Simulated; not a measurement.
# SmRh3B2, r2SCAN: a self-consistent calculation at fixed positions

Program: an electronic-structure code (development build), plane waves with its own PAW datasets. The cell matches entry 1510815 of the Crystallography Open Database, at 1.031 times its volume per atom.

## Input

Lengths are in Å, energies in eV and positions fractional. Keys for the starting density, mixing and convergence are left out.

```yaml
crystal:
  lattice:
    - [5.48910418, 0.0, 0.0]
    - [-2.74455209, 4.75370769, 0.0]
    - [0.0, 0.0, 3.14110527]
  atoms:
    - { symbol: Sm, position: [0.0, 0.0, 0.0] }
    - { symbol: Rh, position: [0.5, 0.0, 0.5] }
    - { symbol: Rh, position: [0.5, 0.5, 0.5] }
    - { symbol: Rh, position: [0.0, 0.5, 0.5] }
    - { symbol: B, position: [0.3333, 0.6667, 0.0] }
    - { symbol: B, position: [0.6666, 0.3333, 0.0] }
kpoints:
  mp_grid: { grid: [4, 4, 6], shift: [0.0, 0.0, 0.0] }
magnetization:
  spin_polarized: false
scf:
  occupations: { method: gaussian, width: 0.027 }
hamiltonian:
  pseudopotentials: { kind: paw }
  xc: r2scan
basis:
  ecutwfc: 500
```

## Result

- Free energy: -27816.2617 eV per cell, -4636.0436 eV per atom (its zero depends on the PAW datasets)
- Energy extrapolated to zero smearing: -27816.2595 eV per cell
- Valence electrons: 73
- k-points at the start of the run: 52 (the crystal's symmetry wasn't imposed)
- Spin: not polarised

Electrons near each atom are the smooth valence density's integral over a sphere (radii in Å: Sm 1.40, Rh 1.40, B 1.15). The spheres may overlap, only waves up to 11 Å⁻¹ are summed, and the values aren't ionic charges.

| Atom | Electrons |
|---|---|
| Sm 1 | 13.76 |
| Rh 2 | 16.59 |
| Rh 3 | 16.59 |
| Rh 4 | 16.59 |
| B 5 | 2.91 |
| B 6 | 2.91 |

Long-wave Fourier components of the smooth valence density, as its integral over the cell times exp(-iG·r), in electrons:

| h k l | d, Å | Re | Im |
|---|---|---|---|
| 0 1 0 | 4.754 | -4.09 | 0.00 |
| 1 0 0 | 4.754 | -4.10 | 0.00 |
| 1 -1 0 | 4.754 | -4.10 | 0.00 |
| 0 0 1 | 3.141 | -21.4 | 0.00 |
| 1 1 0 | 2.745 | 0.09 | 0.00 |
| 1 -2 0 | 2.745 | 0.09 | 0.00 |
| 2 -1 0 | 2.745 | 0.09 | 0.00 |
| 0 1 1 | 2.621 | 15.9 | 0.00 |
| 0 1 -1 | 2.621 | 15.9 | 0.00 |
| 1 0 1 | 2.621 | 15.9 | 0.00 |
| 1 0 -1 | 2.621 | 15.9 | 0.00 |
| 1 -1 1 | 2.621 | 15.9 | 0.00 |
| 1 -1 -1 | 2.621 | 15.9 | 0.00 |
| 0 2 0 | 2.377 | 31.1 | 0.00 |

This state isn't known to be the ground state.
